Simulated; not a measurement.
# Li2B2H8, a composed functional: a self-consistent calculation at fixed positions

Program: an electronic-structure code (development build), plane waves with its own PAW datasets. The cell is strained, with displaced atoms. It was generated, and needn't be a real material.

## Input

Lengths are in Å, energies in eV and positions fractional. Keys for the starting density, mixing and convergence are left out.

```yaml
crystal:
  lattice:
    - [2.178797, 3.746111, -0.004937]
    - [-2.160176, 3.73536, -0.009014]
    - [0.006636, -0.013111, 6.975287]
  atoms:
    - { symbol: Li, position: [0.333436, 0.33755, 0.001627] }
    - { symbol: Li, position: [0.665686, 0.668768, 0.498356] }
    - { symbol: B, position: [0.334778, 0.332837, 0.572367] }
    - { symbol: B, position: [0.667913, 0.667803, 0.072055] }
    - { symbol: H, position: [0.335423, 0.335997, 0.410496] }
    - { symbol: H, position: [0.666212, 0.666624, 0.915571] }
    - { symbol: H, position: [0.202659, 0.202776, 0.624434] }
    - { symbol: H, position: [0.800754, 0.404698, 0.124683] }
    - { symbol: H, position: [0.595839, 0.20555, 0.62454] }
    - { symbol: H, position: [0.796433, 0.80021, 0.127361] }
    - { symbol: H, position: [0.199126, 0.594751, 0.624904] }
    - { symbol: H, position: [0.408371, 0.794256, 0.127522] }
kpoints:
  mp_grid: { grid: [5, 5, 3], shift: [0.0, 0.0, 0.0] }
magnetization:
  spin_polarized: false
scf:
  occupations: { method: tetrahedron }
  lower_state_search: "off"
hamiltonian:
  pseudopotentials: { kind: paw }
  xc: { exchange: slater, correlation: pbe }
basis:
  ecutwfc: 420
```

## Result

- Free energy: -808.4611 eV per cell, -67.3718 eV per atom (its zero depends on the PAW datasets)
- Valence electrons: 20
- k-points at the start of the run: 38
- Spin: not polarised

Electrons near each atom are the smooth valence density's integral over a sphere (radii in Å: Li 1.40, B 1.15, H 0.66). The spheres may overlap, only waves up to 11 Å⁻¹ are summed, and the values aren't ionic charges.

| Atom | Electrons |
|---|---|
| Li 1 | 2.36 |
| Li 2 | 2.36 |
| B 3 | 4.29 |
| B 4 | 4.32 |
| H 5 | 0.79 |
| H 6 | 0.82 |
| H 7 | 0.87 |
| H 8 | 0.86 |
| H 9 | 0.87 |
| H 10 | 0.87 |
| H 11 | 0.87 |
| H 12 | 0.86 |

Long-wave Fourier components of the smooth valence density, as its integral over the cell times exp(-iG·r), in electrons:

| h k l | d, Å | Re | Im |
|---|---|---|---|
| 0 0 1 | 6.975 | 0.00 | -0.10 |
| 1 0 0 | 3.761 | -5.16 | 0.04 |
| 0 1 0 | 3.745 | -5.17 | 0.05 |
| 1 1 0 | 3.741 | -5.09 | 0.06 |
| 0 0 2 | 3.488 | 6.85 | -6.20 |
| 1 0 -1 | 3.311 | -2.05 | 2.01 |
| 1 0 1 | 3.311 | 2.10 | 2.07 |
| 0 1 -1 | 3.305 | -2.14 | 2.01 |
| 1 1 -1 | 3.302 | 2.06 | -2.05 |
| 0 1 1 | 3.295 | 2.02 | 2.04 |
| 1 1 1 | 3.291 | -2.05 | -1.95 |
| 1 0 -2 | 2.558 | -2.63 | -0.70 |
| 1 0 2 | 2.557 | -2.70 | 0.76 |
| 0 1 -2 | 2.557 | -2.63 | -0.72 |

This state isn't known to be the ground state.
